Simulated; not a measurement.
# Au2Si2Ce, PBE: a self-consistent calculation at fixed positions

Program: an electronic-structure code (development build), plane waves with its own PAW datasets. The cell is strained, with displaced atoms. It was generated, and needn't be a real material.

## Input

Lengths are in Å, energies in eV and positions fractional. Keys for the starting density, mixing and convergence are left out.

```yaml
crystal:
  lattice:
    - [9.0e-06, 4.351887, 0.000182]
    - [4.351779, 9.0e-06, 4.3e-05]
    - [2.175844, 2.175732, -5.166449]
  atoms:
    - { symbol: Au, position: [0.778702, 0.291238, 0.482198] }
    - { symbol: Au, position: [0.25476, 0.813114, 0.479856] }
    - { symbol: Si, position: [0.434754, 0.440144, 0.240856] }
    - { symbol: Si, position: [0.556664, 0.569475, 0.81682] }
    - { symbol: Ce, position: [0.025309, 0.972223, 0.027648] }
kpoints:
  mp_grid: { grid: [5, 5, 4], shift: [0.5, 0.5, 0.0] }
magnetization:
  spin_polarized: false
scf:
  occupations: { method: gaussian, width: 0.0341 }
  lower_state_search: "off"
hamiltonian:
  pseudopotentials: { kind: paw }
  xc: pbe
basis:
  ecutwfc: 420
```

## Result

- Free energy: -34148.1468 eV per cell, -6829.6294 eV per atom (its zero depends on the PAW datasets)
- Energy extrapolated to zero smearing: -34148.1456 eV per cell
- Valence electrons: 58
- k-points at the start of the run: 51
- Spin: not polarised

Electrons near each atom are the smooth valence density's integral over a sphere (radii in Å: Au 1.40, Si 1.40, Ce 1.40). The spheres may overlap, only waves up to 11 Å⁻¹ are summed, and the values aren't ionic charges.

| Atom | Electrons |
|---|---|
| Au 1 | 18.00 |
| Au 2 | 17.97 |
| Si 3 | 3.77 |
| Si 4 | 3.40 |
| Ce 5 | 9.32 |

Long-wave Fourier components of the smooth valence density, as the integral over the cell of the density times exp(-iG·r), in electrons:

| h k l | d, Å | Re | Im |
|---|---|---|---|
| 0 0 1 | 5.167 | -22.2 | -5.49 |
| 1 0 0 | 4.011 | 5.11 | -1.41 |
| 0 1 0 | 4.011 | 4.86 | 0.70 |
| 0 1 1 | 4.011 | 2.69 | 0.88 |
| 1 0 1 | 4.011 | 1.72 | -1.93 |
| 1 1 1 | 3.077 | -16.2 | 6.30 |
| 1 -1 0 | 3.077 | -16.4 | -6.70 |
| 1 0 -1 | 2.701 | 2.44 | 0.39 |
| 0 1 -1 | 2.701 | 2.18 | 1.98 |
| 0 1 2 | 2.701 | 5.61 | -1.11 |
| 1 0 2 | 2.701 | 5.98 | -1.87 |
| 1 1 0 | 2.644 | 23.3 | -8.62 |
| 1 -1 -1 | 2.644 | 24.2 | 1.66 |
| 1 -1 1 | 2.644 | 22.6 | 5.12 |

This state isn't known to be the ground state. Spin polarisation was switched off, and a magnetic state may lie much lower.
